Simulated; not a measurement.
# IrSi3La, PBE: a self-consistent calculation at fixed positions

Program: an electronic-structure code (development build), plane waves with its own PAW datasets. The cell matches entry 1542191 of the Crystallography Open Database, at 1.050 times its volume per atom.

## Input

Lengths are in Å, energies in eV and positions fractional. Keys for the starting density, mixing and convergence are left out.

```yaml
crystal:
  lattice:
    - [0.0, 4.351788, 0.0]
    - [4.351788, 0.0, 0.0]
    - [2.175894, 2.175894, -4.999169]
  atoms:
    - { symbol: Ir, position: [0.0, 0.0, 0.0] }
    - { symbol: Si, position: [0.7599, 0.7599, 0.4802] }
    - { symbol: Si, position: [0.6088, 0.1088, 0.7824] }
    - { symbol: Si, position: [0.1088, 0.6088, 0.7824] }
    - { symbol: La, position: [0.3455, 0.3455, 0.309] }
kpoints:
  mp_grid: { grid: [5, 5, 4], shift: [0.5, 0.5, 0.5] }
magnetization:
  spin_polarized: false
scf:
  occupations: { method: fermi_dirac }
  lower_state_search: "off"
hamiltonian:
  pseudopotentials: { kind: paw }
  xc: pbe
basis:
  ecutwfc: 420
```

## Result

- Free energy: -20097.1015 eV per cell, -4019.4203 eV per atom (its zero depends on the PAW datasets)
- Energy extrapolated to zero smearing: -20097.0751 eV per cell
- Valence electrons: 40
- k-points at the start of the run: 30
- Spin: not polarised

Electrons near each atom are the smooth valence density's integral over a sphere (radii in Å: Ir 1.40, Si 1.40, La 1.40). The spheres may overlap, only waves up to 11 Å⁻¹ are summed, and the values aren't ionic charges.

| Atom | Electrons |
|---|---|
| Ir 1 | 16.25 |
| Si 2 | 3.50 |
| Si 3 | 3.49 |
| Si 4 | 3.49 |
| La 5 | 8.22 |

Long-wave Fourier components of the smooth valence density, as its integral over the cell times exp(-iG·r), in electrons:

| h k l | d, Å | Re | Im |
|---|---|---|---|
| 0 0 1 | 4.999 | 9.71 | -2.21 |
| 0 1 0 | 3.990 | 9.28 | -2.96 |
| 0 1 1 | 3.990 | 9.28 | 2.95 |
| 1 0 0 | 3.990 | 9.28 | -2.96 |
| 1 0 1 | 3.990 | 9.28 | 2.95 |
| 1 1 1 | 3.077 | 13.2 | 0.00 |
| 1 -1 0 | 3.077 | 13.2 | 0.00 |
| 0 1 2 | 2.646 | 11.6 | 1.42 |
| 0 1 -1 | 2.646 | 11.6 | -1.42 |
| 1 0 2 | 2.646 | 11.6 | 1.42 |
| 1 0 -1 | 2.646 | 11.6 | -1.42 |
| 1 1 0 | 2.620 | 6.52 | 4.16 |
| 1 1 2 | 2.620 | 6.52 | -4.16 |
| 1 -1 1 | 2.620 | 6.52 | -4.16 |

This state isn't known to be the ground state.
